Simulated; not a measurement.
# Pr2O6Al2, r2SCAN: a self-consistent calculation at fixed positions

Program: an electronic-structure code (development build), plane waves with its own PAW datasets. The cell is disordered. It was generated, and needn't be a real material.

## Input

Lengths are in Å, energies in eV and positions fractional. Keys for the starting density, mixing and convergence are left out.

```yaml
crystal:
  lattice:
    - [4.719677, -0.467386, -0.352915]
    - [-0.200727, 5.546782, -0.28298]
    - [-1.141514, 0.421563, 4.307098]
  atoms:
    - { symbol: Pr, position: [0.912007, 0.691443, 0.340245] }
    - { symbol: Pr, position: [0.174838, 0.290677, 0.044406] }
    - { symbol: O, position: [0.151932, 0.717981, 0.937478] }
    - { symbol: O, position: [0.930151, 0.915231, 0.79299] }
    - { symbol: O, position: [0.466679, 0.881152, 0.065156] }
    - { symbol: O, position: [0.627902, 0.156016, 0.756716] }
    - { symbol: O, position: [0.13834, 0.091044, 0.562866] }
    - { symbol: O, position: [0.521296, 0.481535, 0.525334] }
    - { symbol: Al, position: [0.512037, 0.799097, 0.672219] }
    - { symbol: Al, position: [0.74399, 0.189966, 0.381614] }
kpoints:
  mp_grid: { grid: [4, 3, 4], shift: [0.5, 0.5, 0.0] }
magnetization:
  spin_polarized: false
scf:
  occupations: { method: fermi_dirac, width: 0.0961 }
  lower_state_search: standard
hamiltonian:
  pseudopotentials: { kind: paw }
  xc: r2scan
basis:
  ecutwfc: 500
```

## Result

- Free energy: -18380.7981 eV per cell, -1838.0798 eV per atom (its zero depends on the PAW datasets)
- Energy extrapolated to zero smearing: -18380.5624 eV per cell
- Valence electrons: 68
- k-points at the start of the run: 24
- Spin: not polarised

Electrons near each atom are the smooth valence density's integral over a sphere (radii in Å: Pr 1.40, O 0.95, Al 1.40). The spheres may overlap, only waves up to 11 Å⁻¹ are summed, and the values aren't ionic charges.

| Atom | Electrons |
|---|---|
| Pr 1 | 10.75 |
| Pr 2 | 10.57 |
| O 3 | 5.76 |
| O 4 | 5.78 |
| O 5 | 5.75 |
| O 6 | 5.70 |
| O 7 | 5.75 |
| O 8 | 5.69 |
| Al 9 | 3.10 |
| Al 10 | 2.91 |

Long-wave Fourier components of the smooth valence density, as the integral over the cell of the density times exp(-iG·r), in electrons:

| h k l | d, Å | Re | Im |
|---|---|---|---|
| 0 1 0 | 5.510 | 5.06 | 3.17 |
| 1 0 0 | 4.451 | 6.85 | -4.15 |
| 0 0 1 | 4.219 | 2.91 | 3.84 |
| 1 0 -1 | 3.740 | 2.43 | -7.21 |
| 1 -1 0 | 3.683 | 6.36 | -4.56 |
| 0 1 1 | 3.369 | 8.56 | 9.52 |
| 0 1 -1 | 3.331 | -0.72 | -6.72 |
| 1 1 0 | 3.277 | -1.49 | 5.36 |
| 1 -1 -1 | 3.266 | -10.0 | 9.38 |
| 1 1 -1 | 2.947 | -1.14 | -8.81 |
| 0 2 0 | 2.755 | -5.66 | -1.49 |
| 1 0 1 | 2.656 | -0.57 | -6.78 |
| 1 -2 0 | 2.478 | -7.35 | 7.04 |
| 1 -1 1 | 2.454 | -9.66 | 7.35 |

This state isn't known to be the ground state. Spin polarisation was switched off, and a magnetic state may lie much lower.
